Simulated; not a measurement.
# As3PS8Na4, r2SCAN: a self-consistent calculation at fixed positions

Program: an electronic-structure code (development build), plane waves with its own PAW datasets. The cell is a crystal's, with a point defect. It was generated, and needn't be a real material.

## Input

Lengths are in Å, energies in eV and positions fractional. Keys for the starting density, mixing and convergence are left out.

```yaml
crystal:
  lattice:
    - [5.756997, 0.009166, -0.000574]
    - [0.017663, 11.172095, 0.008339]
    - [-0.282635, 0.003666, 5.510675]
  atoms:
    - { symbol: As, position: [0.457866, 0.141714, 0.76613] }
    - { symbol: P, position: [0.543396, 0.63793, 0.724929] }
    - { symbol: As, position: [0.534046, 0.85553, 0.216469] }
    - { symbol: As, position: [0.469266, 0.359195, 0.26916] }
    - { symbol: S, position: [0.519562, 0.159409, 0.382455] }
    - { symbol: S, position: [0.477409, 0.656656, 0.142707] }
    - { symbol: S, position: [0.481704, 0.840179, 0.6367] }
    - { symbol: S, position: [0.518323, 0.338835, 0.874842] }
    - { symbol: Na, position: [0.992445, 0.116192, 0.255651] }
    - { symbol: Na, position: [0.987694, 0.626815, 0.223902] }
    - { symbol: Na, position: [0.990861, 0.881012, 0.725898] }
    - { symbol: Na, position: [0.013858, 0.381153, 0.778726] }
    - { symbol: S, position: [0.103928, 0.369323, 0.283091] }
    - { symbol: S, position: [0.916544, 0.879631, 0.225123] }
    - { symbol: S, position: [0.907455, 0.627705, 0.713554] }
    - { symbol: S, position: [0.091708, 0.116124, 0.776246] }
kpoints:
  mp_grid: { grid: [3, 2, 3], shift: [0.0, 0.0, 0.0] }
magnetization:
  spin_polarized: false
scf:
  occupations: { method: fermi_dirac }
  lower_state_search: "off"
hamiltonian:
  pseudopotentials: { kind: paw }
  xc: r2scan
total_charge: 1
basis:
  ecutwfc: 500
```

## Result

- Free energy: -28569.0998 eV per cell, -1785.5687 eV per atom (its zero depends on the PAW datasets)
- Energy extrapolated to zero smearing: -28568.9819 eV per cell
- Valence electrons: 133
- k-points at the start of the run: 10
- Spin: not polarised

Electrons near each atom are the smooth valence density's integral over a sphere (radii in Å: As 1.40, P 1.39, S 1.32, Na 1.40). The spheres may overlap, only waves up to 11 Å⁻¹ are summed, and the values aren't ionic charges.

| Atom | Electrons |
|---|---|
| As 1 | 14.29 |
| P 2 | 4.41 |
| As 3 | 14.05 |
| As 4 | 14.26 |
| S 5 | 5.42 |
| S 6 | 5.30 |
| S 7 | 5.27 |
| S 8 | 5.40 |
| Na 9 | 8.29 |
| Na 10 | 8.27 |
| Na 11 | 8.30 |
| Na 12 | 8.26 |
| S 13 | 5.42 |
| S 14 | 5.34 |
| S 15 | 5.37 |
| S 16 | 5.40 |

Long-wave Fourier components of the smooth valence density, as its integral over the cell times exp(-iG·r), in electrons:

| h k l | d, Å | Re | Im |
|---|---|---|---|
| 0 1 0 | 11.172 | 6.76 | -7.11 |
| 1 0 0 | 5.749 | -12.3 | -2.00 |
| 0 2 0 | 5.586 | -14.6 | 9.03 |
| 0 0 1 | 5.511 | 2.29 | -9.23 |
| 1 1 0 | 5.119 | -17.7 | 8.89 |
| 1 -1 0 | 5.105 | 9.14 | -6.35 |
| 0 1 1 | 4.945 | 4.09 | 7.28 |
| 0 1 -1 | 4.939 | -10.6 | -5.07 |
| 1 0 -1 | 4.084 | -3.85 | -8.49 |
| 1 2 0 | 4.013 | 14.9 | -8.27 |
| 1 -2 0 | 4.000 | 16.7 | 8.98 |
| 0 2 1 | 3.926 | 11.5 | 2.87 |
| 0 2 -1 | 3.920 | -11.9 | -2.72 |
| 1 0 1 | 3.880 | 2.53 | 8.63 |

This state isn't known to be the ground state.
